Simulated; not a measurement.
# Sr2NBr, HSE06 with spin-orbit coupling: a self-consistent calculation at fixed positions

Program: an electronic-structure code (development build), plane waves with its own PAW datasets. The cell matches entry 1528372 of the Crystallography Open Database, at 1.025 times its volume per atom.

## Input

Lengths are in Å, energies in eV and positions fractional. Keys for the starting density, mixing and convergence are left out.

```yaml
crystal:
  lattice:
    - [3.965128, 0.0, 0.0]
    - [-1.982564, 3.433903, 0.0]
    - [0.0, -2.289265, 7.339913]
  atoms:
    - { symbol: Sr, position: [0.2277, 0.4554, 0.6831] }
    - { symbol: Sr, position: [0.7723, 0.5446, 0.3169] }
    - { symbol: "N", position: [0.5, 0.0, 0.5] }
    - { symbol: Br, position: [0.0, 0.0, 0.0] }
kpoints:
  mp_grid: { grid: [3, 3, 1], shift: [0, 0, 0] }
magnetization:
  noncollinear: true
  spin_orbit: true
scf:
  occupations: { method: gaussian, width: 0.2172 }
hamiltonian:
  pseudopotentials: { kind: paw_fr }
  xc: hse06
basis:
  ecutwfc: 420
```

## Result

The hybrid ran on the mesh above. Its free energy and density were then corrected to a 5×6×3 mesh, by adding the change that a PBE run showed between the two meshes.

- Free energy: -10265.2721 eV per cell, -2566.3180 eV per atom (its zero depends on the PAW datasets)
- Valence electrons: 32
- k-points at the start of the run: 4
- Spin: spinor wavefunctions, with every site's spin moment under 0.01 μB

Electrons near each atom are the smooth valence density's integral over a sphere (radii in Å: Sr 1.40, N 1.02, Br 1.40). The spheres may overlap, only waves up to 11 Å⁻¹ are summed, and the values aren't ionic charges.

| Atom | Electrons |
|---|---|
| Sr 1 | 8.08 |
| Sr 2 | 8.08 |
| N 3 | 4.68 |
| Br 4 | 6.16 |

Long-wave Fourier components of the smooth valence density, as its integral over the cell times exp(-iG·r), in electrons:

| h k l | d, Å | Re | Im |
|---|---|---|---|
| 0 0 1 | 7.340 | -5.84 | 0.00 |
| 0 0 2 | 3.670 | 0.55 | 0.00 |
| 0 1 -1 | 3.393 | 1.01 | 0.00 |
| 1 0 0 | 3.393 | 1.01 | 0.00 |
| 1 -1 0 | 3.393 | 1.01 | 0.00 |
| 0 1 0 | 3.278 | -2.64 | 0.00 |
| 1 0 -1 | 3.278 | -2.64 | 0.00 |
| 1 -1 1 | 3.278 | -2.64 | 0.00 |
| 0 1 -2 | 2.913 | 13.9 | 0.00 |
| 1 0 1 | 2.913 | 13.9 | 0.00 |
| 1 -1 -1 | 2.913 | 13.9 | 0.00 |
| 0 1 1 | 2.708 | 4.41 | 0.00 |
| 1 0 -2 | 2.708 | 4.41 | 0.00 |
| 1 -1 2 | 2.708 | 4.41 | 0.00 |

This state isn't known to be the ground state.
